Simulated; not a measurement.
# V2Te2O5Li5Bi, PBE: a self-consistent calculation at fixed positions

Program: an electronic-structure code (development build), plane waves with its own PAW datasets. The cell is a stack of two films. It was generated, and needn't be a real material.

## Input

Lengths are in Å, energies in eV and positions fractional. Keys for the starting density, mixing and convergence are left out.

```yaml
crystal:
  lattice:
    - [3.926826, -0.010428, 0.008293]
    - [0.015554, -5.877605, 0.003514]
    - [0.018041, -0.005125, 8.513408]
  atoms:
    - { symbol: V, position: [0.70577, 0.600062, 0.191857], spin: 2.0 }
    - { symbol: V, position: [0.701024, 0.093523, 0.189615], spin: 2.0 }
    - { symbol: Te, position: [0.177873, 0.856037, 0.328736] }
    - { symbol: Te, position: [0.168024, 0.350756, 0.057396] }
    - { symbol: O, position: [0.756868, 0.341661, 0.679543] }
    - { symbol: O, position: [0.244361, 0.631123, 0.510775] }
    - { symbol: Li, position: [0.759424, 0.642781, 0.453251] }
    - { symbol: Bi, position: [0.251918, 0.410568, 0.686915] }
    - { symbol: Li, position: [0.743526, 0.191072, 0.912372] }
    - { symbol: O, position: [0.266597, 0.158174, 0.838509] }
    - { symbol: Li, position: [0.273347, 0.844315, 0.668908] }
    - { symbol: Li, position: [0.732557, 0.677641, 0.883587] }
    - { symbol: O, position: [0.259155, 0.142109, 0.505991] }
    - { symbol: O, position: [0.252315, 0.652153, 0.818639] }
    - { symbol: Li, position: [0.769178, 0.162681, 0.469162] }
kpoints:
  mp_grid: { grid: [5, 3, 2], shift: [0.5, 0.0, 0.0] }
magnetization:
  spin_polarized: true
scf:
  occupations: { method: fermi_dirac }
hamiltonian:
  pseudopotentials: { kind: paw }
  xc: pbe
basis:
  ecutwfc: 420
```

## Result

- Free energy: -36034.8820 eV per cell, -2402.3255 eV per atom (its zero depends on the PAW datasets)
- Energy extrapolated to zero smearing: -36034.7881 eV per cell
- Valence electrons: 118
- k-points at the start of the run: 16
- Spin: collinear
- Total spin moment of the cell: about 0.2 μB

Electrons near each atom are the smooth valence density's integral over a sphere (radii in Å: V 1.40, Te 1.40, O 0.95, Li 1.40, Bi 1.40). The spheres may overlap, only waves up to 11 Å⁻¹ are summed, and the values aren't ionic charges. The spin moments are the program's own, from other spheres that don't overlap.

| Atom | Electrons | Spin moment, μB |
|---|---|---|
| V 1 | 12.21 | 1.95 |
| V 2 | 12.21 | -2.00 |
| Te 3 | 14.46 | 0.00 |
| Te 4 | 14.40 | 0.02 |
| O 5 | 5.83 | 0.00 |
| O 6 | 5.84 | 0.01 |
| Li 7 | 3.55 | 0.03 |
| Bi 8 | 14.06 | 0.00 |
| Li 9 | 3.57 | -0.02 |
| O 10 | 5.75 | 0.03 |
| Li 11 | 4.21 | 0.00 |
| Li 12 | 2.98 | 0.01 |
| O 13 | 5.64 | 0.00 |
| O 14 | 5.90 | 0.00 |
| Li 15 | 3.43 | -0.01 |

Long-wave Fourier components of the smooth valence density, as its integral over the cell times exp(-iG·r), in electrons:

| h k l | d, Å | Re | Im |
|---|---|---|---|
| 0 0 1 | 8.513 | -0.38 | -8.07 |
| 0 1 0 | 5.878 | -12.3 | -9.84 |
| 0 1 1 | 4.840 | 7.61 | -26.3 |
| 0 1 -1 | 4.834 | -18.6 | 4.05 |
| 0 0 2 | 4.257 | -14.6 | -11.3 |
| 1 0 0 | 3.927 | 4.23 | -20.3 |
| 1 0 1 | 3.571 | 18.8 | 7.26 |
| 1 0 -1 | 3.560 | -18.5 | 11.4 |
| 0 1 2 | 3.450 | -18.3 | 7.40 |
| 0 1 -2 | 3.446 | 15.8 | -23.8 |
| 1 1 0 | 3.273 | -0.18 | 2.91 |
| 1 -1 0 | 3.257 | -1.98 | 3.65 |
| 1 1 1 | 3.059 | -18.5 | -2.45 |
| 1 1 -1 | 3.051 | -9.50 | 4.07 |

This state isn't known to be the ground state.
